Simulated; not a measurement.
# Br4Tl2, PBE: a self-consistent calculation at fixed positions

Program: an electronic-structure code (development build), plane waves with its own PAW datasets. The cell is a known structure type with other elements put in, at an estimated volume. It was generated, and needn't be a real material.

## Input

Lengths are in Å, energies in eV and positions fractional. Keys for the starting density, mixing and convergence are left out.

```yaml
crystal:
  lattice:
    - [2.03607, 3.526575, 0.0]
    - [-2.03607, 3.526575, 0.0]
    - [0.0, 0.0, 12.835671]
  atoms:
    - { symbol: Br, position: [0.3333, 0.3334, 0.0] }
    - { symbol: Br, position: [0.6666, 0.6667, 0.5] }
    - { symbol: Tl, position: [0.3333, 0.3334, 0.375] }
    - { symbol: Tl, position: [0.6666, 0.6667, 0.875] }
    - { symbol: Br, position: [0.0, 0.0, 0.25] }
    - { symbol: Br, position: [0.0, 0.0, 0.75] }
kpoints:
  mp_grid: { grid: [5, 5, 2], shift: [0.0, 0.0, 0.0] }
magnetization:
  spin_polarized: false
scf:
  occupations: { method: fermi_dirac }
  lower_state_search: "off"
hamiltonian:
  pseudopotentials: { kind: paw }
  xc: pbe
basis:
  ecutwfc: 420
```

## Result

- Free energy: -34023.3745 eV per cell, -5670.5624 eV per atom (its zero depends on the PAW datasets)
- Energy extrapolated to zero smearing: -34023.2724 eV per cell
- Valence electrons: 54
- k-points at the start of the run: 18
- Spin: not polarised

Electrons near each atom are the smooth valence density's integral over a sphere (radii in Å: Br 1.40, Tl 1.40). The spheres may overlap, only waves up to 11 Å⁻¹ are summed, and the values aren't ionic charges.

| Atom | Electrons |
|---|---|
| Br 1 | 6.05 |
| Br 2 | 6.05 |
| Tl 3 | 11.25 |
| Tl 4 | 11.25 |
| Br 5 | 6.05 |
| Br 6 | 6.05 |

Long-wave Fourier components of the smooth valence density, as its integral over the cell times exp(-iG·r), in electrons:

| h k l | d, Å | Re | Im |
|---|---|---|---|
| 0 0 2 | 6.418 | 0.00 | 21.9 |
| 0 1 0 | 3.527 | -4.34 | 0.00 |
| 1 0 0 | 3.527 | -4.34 | 0.00 |
| 1 1 0 | 3.527 | -4.33 | 0.00 |
| 0 1 1 | 3.401 | -9.50 | 3.47 |
| 0 1 -1 | 3.401 | 9.50 | 3.47 |
| 1 0 1 | 3.401 | -9.50 | 3.47 |
| 1 0 -1 | 3.401 | 9.50 | 3.47 |
| 1 1 1 | 3.401 | 9.50 | -3.47 |
| 1 1 -1 | 3.401 | -9.50 | -3.47 |
| 0 0 4 | 3.209 | -2.06 | 0.00 |
| 0 1 2 | 3.091 | -9.03 | -7.11 |
| 0 1 -2 | 3.091 | -9.02 | 7.11 |
| 1 0 2 | 3.091 | -9.02 | -7.11 |

This state isn't known to be the ground state.
